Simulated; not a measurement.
# LaSi6, r2SCAN: a self-consistent calculation at fixed positions

Program: an electronic-structure code (development build), plane waves with its own PAW datasets. The cell is a known structure type with other elements put in, then strained and with its atoms displaced. It was generated, and needn't be a real material.

## Input

Lengths are in Å, energies in eV and positions fractional. Keys for the starting density, mixing and convergence are left out.

```yaml
crystal:
  lattice:
    - [5.003769, 0.067392, -0.005619]
    - [0.067392, 4.882088, 0.146173]
    - [-0.005619, 0.146173, 5.058176]
  atoms:
    - { symbol: La, position: [0.992764, 0.972092, 0.002739] }
    - { symbol: Si, position: [0.51952, 0.502173, 0.222529] }
    - { symbol: Si, position: [0.526536, 0.471526, 0.792144] }
    - { symbol: Si, position: [0.257685, 0.482959, 0.494698] }
    - { symbol: Si, position: [0.813407, 0.52631, 0.489063] }
    - { symbol: Si, position: [0.542915, 0.160853, 0.530779] }
    - { symbol: Si, position: [0.520767, 0.780015, 0.499874] }
kpoints:
  mp_grid: { grid: [4, 4, 4], shift: [0.5, 0.5, 0.5] }
magnetization:
  spin_polarized: false
scf:
  occupations: { method: fermi_dirac }
  lower_state_search: "off"
hamiltonian:
  pseudopotentials: { kind: paw }
  xc: r2scan
basis:
  ecutwfc: 500
```

## Result

- Free energy: -10083.9106 eV per cell, -1440.5587 eV per atom (its zero depends on the PAW datasets)
- Energy extrapolated to zero smearing: -10083.8642 eV per cell
- Valence electrons: 35
- k-points at the start of the run: 32
- Spin: not polarised

Electrons near each atom are the smooth valence density's integral over a sphere (radii in Å: La 1.40, Si 1.40). The spheres may overlap, only waves up to 11 Å⁻¹ are summed, and the values aren't ionic charges.

| Atom | Electrons |
|---|---|
| La 1 | 8.09 |
| Si 2 | 5.00 |
| Si 3 | 4.83 |
| Si 4 | 5.09 |
| Si 5 | 4.85 |
| Si 6 | 4.79 |
| Si 7 | 5.49 |

Long-wave Fourier components of the smooth valence density, as its integral over the cell times exp(-iG·r), in electrons:

| h k l | d, Å | Re | Im |
|---|---|---|---|
| 0 0 1 | 5.051 | -2.10 | 0.04 |
| 1 0 0 | 5.002 | -2.23 | 1.95 |
| 0 1 0 | 4.875 | -1.35 | 1.37 |
| 0 1 1 | 3.616 | 7.24 | 0.77 |
| 1 0 -1 | 3.561 | 7.26 | 0.22 |
| 1 0 1 | 3.548 | 7.02 | -0.57 |
| 1 1 0 | 3.540 | 6.25 | 1.19 |
| 1 -1 0 | 3.444 | 6.58 | -0.73 |
| 0 1 -1 | 3.409 | 5.48 | 0.07 |
| 1 1 1 | 2.955 | 4.96 | 0.64 |
| 1 -1 -1 | 2.906 | 4.44 | -0.65 |
| 1 1 -1 | 2.846 | 5.19 | 0.76 |
| 1 -1 1 | 2.789 | 4.54 | -1.12 |
| 0 0 2 | 2.526 | 4.35 | -0.10 |

This state isn't known to be the ground state.
